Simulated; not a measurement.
# Cu2Si2Nd2, r2SCAN: a self-consistent calculation at fixed positions

Program: an electronic-structure code (development build), plane waves with its own PAW datasets. The cell is a known structure type with other elements put in, then strained and with its atoms displaced. It was generated, and needn't be a real material.

## Input

Lengths are in Å, energies in eV and positions fractional. Keys for the starting density, mixing and convergence are left out.

```yaml
crystal:
  lattice:
    - [4.092525, -0.047202, -0.082345]
    - [-2.087141, 3.675927, 0.110995]
    - [-0.155245, 0.152, 8.090296]
  atoms:
    - { symbol: Cu, position: [0.385691, 0.721765, 0.706907] }
    - { symbol: Cu, position: [0.734017, 0.39953, 0.275609] }
    - { symbol: Si, position: [0.412993, 0.766361, 0.215246] }
    - { symbol: Si, position: [0.755517, 0.383581, 0.756366] }
    - { symbol: Nd, position: [0.012745, 0.940724, 0.032412] }
    - { symbol: Nd, position: [0.056051, 0.982192, 0.507741] }
kpoints:
  mp_grid: { grid: [5, 5, 3], shift: [0.5, 0.0, 0.5] }
magnetization:
  spin_polarized: false
scf:
  occupations: { method: cold, width: 0.1375 }
hamiltonian:
  pseudopotentials: { kind: paw }
  xc: r2scan
basis:
  ecutwfc: 500
```

## Result

- Free energy: -29226.9483 eV per cell, -4871.1581 eV per atom (its zero depends on the PAW datasets)
- Energy extrapolated to zero smearing: -29226.9182 eV per cell
- Valence electrons: 74
- k-points at the start of the run: 38
- Spin: not polarised

Electrons near each atom are the smooth valence density's integral over a sphere (radii in Å: Cu 1.40, Si 1.40, Nd 1.40). The spheres may overlap, only waves up to 11 Å⁻¹ are summed, and the values aren't ionic charges.

| Atom | Electrons |
|---|---|
| Cu 1 | 18.83 |
| Cu 2 | 18.79 |
| Si 3 | 3.64 |
| Si 4 | 3.40 |
| Nd 5 | 11.65 |
| Nd 6 | 11.57 |

Long-wave Fourier components of the smooth valence density, as its integral over the cell times exp(-iG·r), in electrons:

| h k l | d, Å | Re | Im |
|---|---|---|---|
| 0 0 1 | 8.081 | -7.15 | -2.24 |
| 0 0 2 | 4.041 | -16.4 | -8.48 |
| 0 1 0 | 3.650 | -1.04 | 10.8 |
| 1 -1 0 | 3.601 | -4.03 | -7.10 |
| 1 0 0 | 3.535 | 0.53 | 2.74 |
| 0 1 1 | 3.374 | -18.3 | 6.82 |
| 1 -1 -1 | 3.355 | 26.9 | 0.11 |
| 0 1 -1 | 3.281 | 22.4 | -7.73 |
| 1 0 -1 | 3.257 | -19.1 | 11.4 |
| 1 -1 1 | 3.227 | -20.8 | -2.07 |
| 1 0 1 | 3.221 | 25.6 | -7.32 |
| 1 -1 -2 | 2.761 | 14.8 | -2.81 |
| 0 1 2 | 2.760 | 35.2 | -6.77 |
| 0 0 3 | 2.694 | 14.9 | 0.26 |

This state isn't known to be the ground state.
